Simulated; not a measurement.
# La2Zn6, a composed functional: a self-consistent calculation at fixed positions

Program: an electronic-structure code (development build), plane waves with its own PAW datasets. The system is an isolated atom, molecule or cluster in a periodic box.

## Input

Lengths are in Å, energies in eV and positions fractional. Keys for the starting density, mixing and convergence are left out.

```yaml
crystal:
  lattice:
    - [13.694041, 0.0, 0.0]
    - [0.0, 13.969742, 0.0]
    - [0.0, 0.0, 15.614957]
  atoms:
    - { symbol: La, position: [0.499252082, 0.529366544, 0.474853445] }
    - { symbol: Zn, position: [0.607032508, 0.407727629, 0.622936626] }
    - { symbol: Zn, position: [0.497612141, 0.320693712, 0.381383669] }
    - { symbol: Zn, position: [0.327150223, 0.380118669, 0.422616903] }
    - { symbol: Zn, position: [0.569791095, 0.593210827, 0.286904958] }
    - { symbol: Zn, position: [0.393950465, 0.657142269, 0.323508042] }
    - { symbol: Zn, position: [0.672849777, 0.679306288, 0.52016663] }
    - { symbol: La, position: [0.606679316, 0.615333739, 0.713095042] }
kpoints:
  mp_grid: { grid: [1, 1, 1], shift: [0.0, 0.0, 0.0] }
magnetization:
  spin_polarized: false
scf:
  occupations: { method: fermi_dirac }
  lower_state_search: "off"
hamiltonian:
  pseudopotentials: { kind: paw }
  xc: { exchange: { slater: 0.12, rpbe: 0.88 }, correlation: pbesol }
basis:
  ecutwfc: 420
```

## Result

- Free energy: -32372.5304 eV per cell, -4046.5663 eV per atom (its zero depends on the PAW datasets)
- Energy extrapolated to zero smearing: -32372.2985 eV per cell
- Valence electrons: 94
- k-points at the start of the run: 1
- Spin: not polarised

Electrons near each atom are the smooth valence density's integral over a sphere (radii in Å: La 1.40, Zn 1.40). The spheres may overlap, only waves up to 11 Å⁻¹ are summed, and the values aren't ionic charges.

| Atom | Electrons |
|---|---|
| La 1 | 8.14 |
| Zn 2 | 10.90 |
| Zn 3 | 10.93 |
| Zn 4 | 10.94 |
| Zn 5 | 10.92 |
| Zn 6 | 10.92 |
| Zn 7 | 10.89 |
| La 8 | 8.14 |

Long-wave Fourier components of the smooth valence density, as its integral over the cell times exp(-iG·r), in electrons:

| h k l | d, Å | Re | Im |
|---|---|---|---|
| 0 0 1 | 15.615 | -60.2 | -17.4 |
| 0 1 0 | 13.970 | -62.7 | 10.4 |
| 1 0 0 | 13.694 | -70.1 | 11.2 |
| 0 1 1 | 10.411 | 40.7 | 9.12 |
| 0 1 -1 | 10.411 | 38.1 | -9.75 |
| 1 0 1 | 10.296 | 24.4 | 10.2 |
| 1 0 -1 | 10.296 | 61.8 | -21.3 |
| 1 1 0 | 9.779 | 34.5 | -13.4 |
| 1 -1 0 | 9.779 | 60.8 | -1.62 |
| 1 1 1 | 8.288 | -7.91 | -9.71 |
| 1 1 -1 | 8.288 | -27.6 | 10.2 |
| 1 -1 1 | 8.288 | -26.5 | -2.85 |
| 1 -1 -1 | 8.288 | -54.3 | 11.2 |
| 0 0 2 | 7.808 | 2.34 | 19.0 |

This state isn't known to be the ground state.
